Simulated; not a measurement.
# AgAu, PBE with spin-orbit coupling: a self-consistent calculation at fixed positions

Program: an electronic-structure code (development build), plane waves with its own PAW datasets. The cell is a known structure type with other elements put in, at an estimated volume. It was generated, and needn't be a real material.

## Input

Lengths are in Å, energies in eV and positions fractional. Keys for the starting density, mixing and convergence are left out.

```yaml
crystal:
  lattice:
    - [3.177955, 0.0, 0.0]
    - [0.0, 3.177955, 0.0]
    - [0.0, 0.0, 3.177955]
  atoms:
    - { symbol: Ag, position: [0.0, 0.0, 0.0] }
    - { symbol: Au, position: [0.5, 0.5, 0.5] }
kpoints:
  mp_grid: { grid: [6, 6, 6], shift: [0.5, 0.5, 0.5] }
magnetization:
  noncollinear: true
  spin_orbit: true
scf:
  occupations: { method: gaussian, width: 0.0116 }
hamiltonian:
  pseudopotentials: { kind: paw_fr }
  xc: pbe
basis:
  ecutwfc: 420
```

## Result

- Free energy: -20779.5384 eV per cell, -10389.7692 eV per atom (its zero depends on the PAW datasets)
- Energy extrapolated to zero smearing: -20779.5379 eV per cell
- Valence electrons: 38
- k-points at the start of the run: 10
- Spin: spinor wavefunctions, with every site's spin moment under 0.01 μB

Electrons near each atom are the smooth valence density's integral over a sphere (radii in Å: Ag 1.40, Au 1.40). The spheres may overlap, only waves up to 11 Å⁻¹ are summed, and the values aren't ionic charges.

| Atom | Electrons |
|---|---|
| Ag 1 | 18.26 |
| Au 2 | 17.94 |

Long-wave Fourier components of the smooth valence density, as the integral over the cell of the density times exp(-iG·r), in electrons:

| h k l | d, Å | Re | Im |
|---|---|---|---|
| 0 0 1 | 3.178 | 0.85 | 0.00 |
| 0 1 0 | 3.178 | 0.85 | 0.00 |
| 1 0 0 | 3.178 | 0.85 | 0.00 |
| 0 1 1 | 2.247 | 18.1 | 0.00 |
| 0 1 -1 | 2.247 | 18.1 | 0.00 |
| 1 0 1 | 2.247 | 18.1 | 0.00 |
| 1 0 -1 | 2.247 | 18.1 | 0.00 |
| 1 1 0 | 2.247 | 18.1 | 0.00 |
| 1 -1 0 | 2.247 | 18.1 | 0.00 |
| 1 1 1 | 1.835 | 1.34 | 0.00 |
| 1 1 -1 | 1.835 | 1.34 | 0.00 |
| 1 -1 1 | 1.835 | 1.34 | 0.00 |
| 1 -1 -1 | 1.835 | 1.34 | 0.00 |
| 0 0 2 | 1.589 | 10.1 | 0.00 |

This state isn't known to be the ground state.
